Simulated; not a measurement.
# Ga15N16, PBE: a self-consistent calculation at fixed positions

Program: an electronic-structure code (development build), plane waves with its own PAW datasets. The cell is a crystal's, with a point defect. It was generated, and needn't be a real material.

## Input

Lengths are in Å, energies in eV and positions fractional. Keys for the starting density, mixing and convergence are left out.

```yaml
crystal:
  lattice:
    - [6.38008691, 0.0, 0.0]
    - [-3.19004345, 5.52531734, 0.0]
    - [0.0, 0.0, 10.30384036]
  atoms:
    - { symbol: Ga, position: [0.166666667, 0.833333333, 0.5] }
    - { symbol: Ga, position: [0.166666667, 0.333333333, 0.0] }
    - { symbol: Ga, position: [0.166666667, 0.333333333, 0.5] }
    - { symbol: Ga, position: [0.666666667, 0.833333333, 0.0] }
    - { symbol: Ga, position: [0.666666667, 0.833333333, 0.5] }
    - { symbol: Ga, position: [0.666666667, 0.333333333, 0.0] }
    - { symbol: Ga, position: [0.666666667, 0.333333333, 0.5] }
    - { symbol: Ga, position: [0.333333333, 0.666666667, 0.25] }
    - { symbol: Ga, position: [0.333333333, 0.666666667, 0.75] }
    - { symbol: Ga, position: [0.333333333, 0.166666667, 0.25] }
    - { symbol: Ga, position: [0.333333333, 0.166666667, 0.75] }
    - { symbol: Ga, position: [0.833333333, 0.666666667, 0.25] }
    - { symbol: Ga, position: [0.833333333, 0.666666667, 0.75] }
    - { symbol: Ga, position: [0.833333333, 0.166666667, 0.25] }
    - { symbol: Ga, position: [0.833333333, 0.166666667, 0.75] }
    - { symbol: "N", position: [0.166666667, 0.833333333, 0.196212937], spin: 0.75 }
    - { symbol: "N", position: [0.166666667, 0.833333333, 0.6895] }
    - { symbol: "N", position: [0.166666667, 0.333333333, 0.1895] }
    - { symbol: "N", position: [0.166666667, 0.333333333, 0.6895] }
    - { symbol: "N", position: [0.666666667, 0.833333333, 0.1895] }
    - { symbol: "N", position: [0.666666667, 0.833333333, 0.6895] }
    - { symbol: "N", position: [0.666666667, 0.333333333, 0.1895] }
    - { symbol: "N", position: [0.666666667, 0.333333333, 0.6895] }
    - { symbol: "N", position: [0.333333333, 0.666666667, 0.4395] }
    - { symbol: "N", position: [0.339262212, 0.660737788, 0.937347817], spin: 0.75 }
    - { symbol: "N", position: [0.333333333, 0.166666667, 0.4395] }
    - { symbol: "N", position: [0.339262212, 0.178524424, 0.937347817], spin: 0.75 }
    - { symbol: "N", position: [0.833333333, 0.666666667, 0.4395] }
    - { symbol: "N", position: [0.821475576, 0.660737788, 0.937347817], spin: 0.75 }
    - { symbol: "N", position: [0.833333333, 0.166666667, 0.4395] }
    - { symbol: "N", position: [0.833333333, 0.166666667, 0.9395] }
kpoints:
  mp_grid: { grid: [3, 3, 2], shift: [0.0, 0.0, 0.5] }
magnetization:
  spin_polarized: true
scf:
  occupations: { method: gaussian, width: 0.0286 }
hamiltonian:
  pseudopotentials: { kind: paw }
  xc: pbe
basis:
  ecutwfc: 420
```

## Result

- Free energy: -62896.3163 eV per cell, -2028.9134 eV per atom (its zero depends on the PAW datasets)
- Energy extrapolated to zero smearing: -62896.3161 eV per cell
- Valence electrons: 275
- k-points at the start of the run: 4
- Spin: collinear

Electrons near each atom are the smooth valence density's integral over a sphere (radii in Å: Ga 1.40, N 1.02). The spheres may overlap, only waves up to 11 Å⁻¹ are summed, and the values aren't ionic charges. The spin moments are the program's own, from other spheres that don't overlap.

| Atom | Electrons | Spin moment, μB |
|---|---|---|
| Ga 1 | 13.01 | 0.00 |
| Ga 2 | 13.04 | 0.00 |
| Ga 3 | 13.01 | 0.00 |
| Ga 4 | 13.04 | 0.00 |
| Ga 5 | 13.01 | 0.00 |
| Ga 6 | 13.04 | 0.00 |
| Ga 7 | 13.01 | 0.00 |
| Ga 8 | 13.03 | 0.00 |
| Ga 9 | 13.02 | 0.00 |
| Ga 10 | 13.03 | 0.00 |
| Ga 11 | 13.02 | 0.00 |
| Ga 12 | 13.03 | 0.00 |
| Ga 13 | 13.02 | 0.00 |
| Ga 14 | 13.01 | 0.00 |
| Ga 15 | 13.01 | 0.00 |
| N 16 | 4.82 | 0.44 |
| N 17 | 5.00 | 0.02 |
| N 18 | 5.01 | -0.01 |
| N 19 | 5.01 | 0.02 |
| N 20 | 5.01 | -0.01 |
| N 21 | 5.01 | 0.02 |
| N 22 | 5.01 | -0.01 |
| N 23 | 5.01 | 0.02 |
| N 24 | 5.01 | 0.03 |
| N 25 | 4.81 | 0.45 |
| N 26 | 5.01 | 0.03 |
| N 27 | 4.81 | 0.45 |
| N 28 | 5.01 | 0.03 |
| N 29 | 4.81 | 0.45 |
| N 30 | 5.01 | 0.00 |
| N 31 | 5.01 | -0.01 |

Long-wave Fourier components of the smooth valence density, as the integral over the cell of the density times exp(-iG·r), in electrons:

| h k l | d, Å | Re | Im |
|---|---|---|---|
| 0 0 1 | 10.304 | -12.7 | 0.10 |
| 1 0 0 | 5.525 | -6.23 | 10.2 |
| 1 -1 0 | 5.525 | 6.23 | 10.2 |
| 0 1 0 | 5.525 | -6.23 | -10.2 |
| 0 0 2 | 5.152 | -11.6 | 0.48 |
| 1 0 1 | 4.869 | -6.16 | 9.68 |
| 1 0 -1 | 4.869 | -5.94 | 10.2 |
| 1 -1 1 | 4.869 | 5.94 | 10.2 |
| 1 -1 -1 | 4.869 | 6.16 | 9.68 |
| 0 1 1 | 4.869 | -5.94 | -10.2 |
| 0 1 -1 | 4.869 | -6.16 | -9.68 |
| 1 0 2 | 3.768 | -5.31 | 8.85 |
| 1 0 -2 | 3.768 | -5.45 | 9.36 |
| 1 -1 2 | 3.768 | 5.45 | 9.36 |

This state isn't known to be the ground state.
